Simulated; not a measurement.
# MgBr2O2H4, PBE: a self-consistent calculation at fixed positions

Program: an electronic-structure code (development build), plane waves with its own PAW datasets. The cell is a known structure type with other elements put in, then strained and with its atoms displaced. It was generated, and needn't be a real material.

## Input

Lengths are in Å, energies in eV and positions fractional. Keys for the starting density, mixing and convergence are left out.

```yaml
crystal:
  lattice:
    - [3.784526, 4.372979, -0.005886]
    - [3.766084, -4.357, -0.026495]
    - [0.569374, -0.007506, -3.689424]
  atoms:
    - { symbol: Mg, position: [0.005186, 0.999831, 0.980468] }
    - { symbol: Br, position: [0.237586, 0.213009, 0.444546] }
    - { symbol: Br, position: [0.752668, 0.782256, 0.555571] }
    - { symbol: O, position: [0.224978, 0.771342, 0.010017] }
    - { symbol: O, position: [0.745509, 0.228802, 0.00903] }
    - { symbol: H, position: [0.375327, 0.800123, 0.988822] }
    - { symbol: H, position: [0.201733, 0.574419, 0.022484] }
    - { symbol: H, position: [0.597302, 0.20039, 0.032971] }
    - { symbol: H, position: [0.810609, 0.413654, 0.961241] }
kpoints:
  mp_grid: { grid: [3, 3, 5], shift: [0.0, 0.0, 0.0] }
magnetization:
  spin_polarized: false
scf:
  occupations: { method: fermi_dirac }
  lower_state_search: "off"
hamiltonian:
  pseudopotentials: { kind: paw }
  xc: pbe
basis:
  ecutwfc: 420
```

## Result

- Free energy: -8692.1984 eV per cell, -965.7998 eV per atom (its zero depends on the PAW datasets)
- Energy extrapolated to zero smearing: -8692.1984 eV per cell
- Valence electrons: 40
- k-points at the start of the run: 23
- Spin: not polarised

Electrons near each atom are the smooth valence density's integral over a sphere (radii in Å: Mg 1.40, Br 1.40, O 0.95, H 0.66). The spheres may overlap, only waves up to 11 Å⁻¹ are summed, and the values aren't ionic charges.

| Atom | Electrons |
|---|---|
| Mg 1 | 9.44 |
| Br 2 | 6.21 |
| Br 3 | 6.19 |
| O 4 | 6.03 |
| O 5 | 6.06 |
| H 6 | 1.40 |
| H 7 | 0.72 |
| H 8 | 1.44 |
| H 9 | 0.81 |

Long-wave Fourier components of the smooth valence density, as its integral over the cell times exp(-iG·r), in electrons:

| h k l | d, Å | Re | Im |
|---|---|---|---|
| 1 0 0 | 5.684 | 9.29 | -0.25 |
| 0 1 0 | 5.656 | 11.7 | 0.01 |
| 1 -1 0 | 4.365 | 4.81 | -1.13 |
| 1 1 0 | 3.729 | 10.8 | 0.39 |
| 0 0 1 | 3.687 | 12.2 | 0.33 |
| 0 1 1 | 3.277 | 4.33 | 0.71 |
| 1 0 1 | 3.272 | 4.67 | 0.60 |
| 1 0 -1 | 2.941 | 8.83 | -1.08 |
| 0 1 -1 | 2.930 | 8.39 | -0.76 |
| 1 1 1 | 2.855 | 20.8 | 1.13 |
| 2 0 0 | 2.842 | -7.50 | -2.32 |
| 0 2 0 | 2.828 | -6.58 | -0.09 |
| 1 -1 -1 | 2.823 | -7.47 | -2.47 |
| 1 -1 1 | 2.810 | -7.95 | 0.26 |

This state isn't known to be the ground state.
